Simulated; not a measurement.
# Sn3Rh3Tm3, PBE: a self-consistent calculation at fixed positions

Program: an electronic-structure code (development build), plane waves with its own PAW datasets. The cell is strained, with displaced atoms. It was generated, and needn't be a real material.

## Input

Lengths are in Å, energies in eV and positions fractional. Keys for the starting density, mixing and convergence are left out.

```yaml
crystal:
  lattice:
    - [3.730267, 6.468102, -0.055928]
    - [-3.58893, 6.386501, -0.114698]
    - [0.028773, -0.04823, 3.783321]
  atoms:
    - { symbol: Sn, position: [0.737462, 0.272388, 0.479051] }
    - { symbol: Sn, position: [0.273917, 0.004768, 0.50608] }
    - { symbol: Sn, position: [0.007325, 0.709966, 0.505482] }
    - { symbol: Rh, position: [0.342087, 0.325325, 0.499279] }
    - { symbol: Rh, position: [0.688222, 0.638274, 0.493588] }
    - { symbol: Tm, position: [0.412862, 0.5709, 0.021829] }
    - { symbol: Tm, position: [0.589794, 0.01721, 0.99067] }
    - { symbol: Tm, position: [0.003826, 0.424617, 0.009203] }
    - { symbol: Rh, position: [0.004993, 0.988605, 0.000401] }
kpoints:
  mp_grid: { grid: [3, 3, 5], shift: [0.5, 0.0, 0.0] }
magnetization:
  spin_polarized: false
scf:
  occupations: { method: fermi_dirac }
  lower_state_search: "off"
hamiltonian:
  pseudopotentials: { kind: paw }
  xc: pbe
basis:
  ecutwfc: 420
```

## Result

- Free energy: -76021.1110 eV per cell, -8446.7901 eV per atom (its zero depends on the PAW datasets)
- Energy extrapolated to zero smearing: -76020.5509 eV per cell
- Valence electrons: 162
- k-points at the start of the run: 23
- Spin: not polarised

Electrons near each atom are the smooth valence density's integral over a sphere (radii in Å: Sn 1.40, Rh 1.40, Tm 1.40). The spheres may overlap, only waves up to 11 Å⁻¹ are summed, and the values aren't ionic charges.

| Atom | Electrons |
|---|---|
| Sn 1 | 12.54 |
| Sn 2 | 12.40 |
| Sn 3 | 12.51 |
| Rh 4 | 16.49 |
| Rh 5 | 16.44 |
| Tm 6 | 21.05 |
| Tm 7 | 21.03 |
| Tm 8 | 21.13 |
| Rh 9 | 16.34 |

Long-wave Fourier components of the smooth valence density, as its integral over the cell times exp(-iG·r), in electrons:

| h k l | d, Å | Re | Im |
|---|---|---|---|
| 1 1 0 | 6.425 | -6.20 | 5.55 |
| 1 0 0 | 6.421 | -4.00 | 0.22 |
| 0 1 0 | 6.298 | -10.8 | -4.22 |
| 0 0 1 | 3.782 | 11.3 | -3.60 |
| 2 1 0 | 3.733 | 2.47 | -14.1 |
| 1 2 0 | 3.661 | 6.13 | 14.0 |
| 1 -1 0 | 3.659 | 1.78 | 3.63 |
| 1 1 -1 | 3.297 | 7.02 | 9.28 |
| 0 1 -1 | 3.281 | 6.30 | -4.16 |
| 1 0 1 | 3.260 | 4.17 | -0.40 |
| 1 0 -1 | 3.257 | 3.84 | -1.73 |
| 1 1 1 | 3.222 | 4.51 | 2.79 |
| 2 2 0 | 3.212 | 21.5 | -0.84 |
| 2 0 0 | 3.210 | 21.3 | 1.13 |

This state isn't known to be the ground state.
